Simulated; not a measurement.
# Mg7CoTl8, PBE: a self-consistent calculation at fixed positions

Program: an electronic-structure code (development build), plane waves with its own PAW datasets. The cell is a crystal's, with a point defect. It was generated, and needn't be a real material.

## Input

Lengths are in Å, energies in eV and positions fractional. Keys for the starting density, mixing and convergence are left out.

```yaml
crystal:
  lattice:
    - [7.377008, -0.055756, 0.028222]
    - [-0.055756, 7.349941, -0.046335]
    - [0.028222, -0.046335, 7.159404]
  atoms:
    - { symbol: Mg, position: [0.001342, 0.000201, 0.014506] }
    - { symbol: Mg, position: [0.998964, 0.477016, 0.981019] }
    - { symbol: Mg, position: [0.520281, 0.021684, 0.994245] }
    - { symbol: Mg, position: [0.518505, 0.968973, 0.51736] }
    - { symbol: Mg, position: [0.451815, 0.468522, 0.002582] }
    - { symbol: Mg, position: [0.483806, 0.564137, 0.470364] }
    - { symbol: Co, position: [0.99441, 0.989957, 0.500954] }
    - { symbol: Mg, position: [0.00263, 0.522376, 0.545591] }
    - { symbol: Tl, position: [0.26342, 0.236286, 0.24562] }
    - { symbol: Tl, position: [0.262443, 0.740021, 0.28441] }
    - { symbol: Tl, position: [0.766638, 0.27254, 0.238628] }
    - { symbol: Tl, position: [0.769938, 0.25888, 0.745397] }
    - { symbol: Tl, position: [0.734878, 0.775556, 0.234335] }
    - { symbol: Tl, position: [0.766408, 0.764707, 0.77706] }
    - { symbol: Tl, position: [0.269849, 0.249415, 0.742537] }
    - { symbol: Tl, position: [0.258738, 0.766909, 0.698749] }
kpoints:
  mp_grid: { grid: [3, 3, 3], shift: [0.5, 0.5, 0.5] }
magnetization:
  spin_polarized: false
scf:
  occupations: { method: fermi_dirac }
  lower_state_search: "off"
hamiltonian:
  pseudopotentials: { kind: paw }
  xc: pbe
basis:
  ecutwfc: 420
```

## Result

- Free energy: -110142.6148 eV per cell, -6883.9134 eV per atom (its zero depends on the PAW datasets)
- Energy extrapolated to zero smearing: -110142.4817 eV per cell
- Valence electrons: 191
- k-points at the start of the run: 14
- Spin: not polarised

Electrons near each atom are the smooth valence density's integral over a sphere (radii in Å: Mg 1.40, Co 1.39, Tl 1.40). The spheres may overlap, only waves up to 11 Å⁻¹ are summed, and the values aren't ionic charges.

| Atom | Electrons |
|---|---|
| Mg 1 | 8.80 |
| Mg 2 | 8.84 |
| Mg 3 | 8.84 |
| Mg 4 | 8.89 |
| Mg 5 | 8.85 |
| Mg 6 | 9.02 |
| Co 7 | 16.04 |
| Mg 8 | 8.85 |
| Tl 9 | 11.33 |
| Tl 10 | 11.42 |
| Tl 11 | 11.30 |
| Tl 12 | 11.34 |
| Tl 13 | 11.34 |
| Tl 14 | 11.34 |
| Tl 15 | 11.34 |
| Tl 16 | 11.41 |

Long-wave Fourier components of the smooth valence density, as its integral over the cell times exp(-iG·r), in electrons:

| h k l | d, Å | Re | Im |
|---|---|---|---|
| 1 0 0 | 7.376 | 6.29 | -1.13 |
| 0 1 0 | 7.349 | 9.89 | 3.19 |
| 0 0 1 | 7.159 | -9.17 | 2.02 |
| 1 -1 0 | 5.246 | 5.72 | 7.97 |
| 1 1 0 | 5.167 | 5.38 | 2.32 |
| 0 1 -1 | 5.161 | -8.19 | -13.8 |
| 1 0 1 | 5.157 | -6.29 | 12.1 |
| 1 0 -1 | 5.118 | -5.20 | 1.47 |
| 0 1 1 | 5.096 | -6.72 | -14.4 |
| 1 -1 1 | 4.261 | 4.11 | -9.15 |
| 1 -1 -1 | 4.202 | -2.73 | 2.95 |
| 1 1 -1 | 4.197 | -11.4 | 12.3 |
| 1 1 1 | 4.183 | -15.8 | -0.72 |
| 2 0 0 | 3.688 | -0.25 | 12.6 |

This state isn't known to be the ground state.
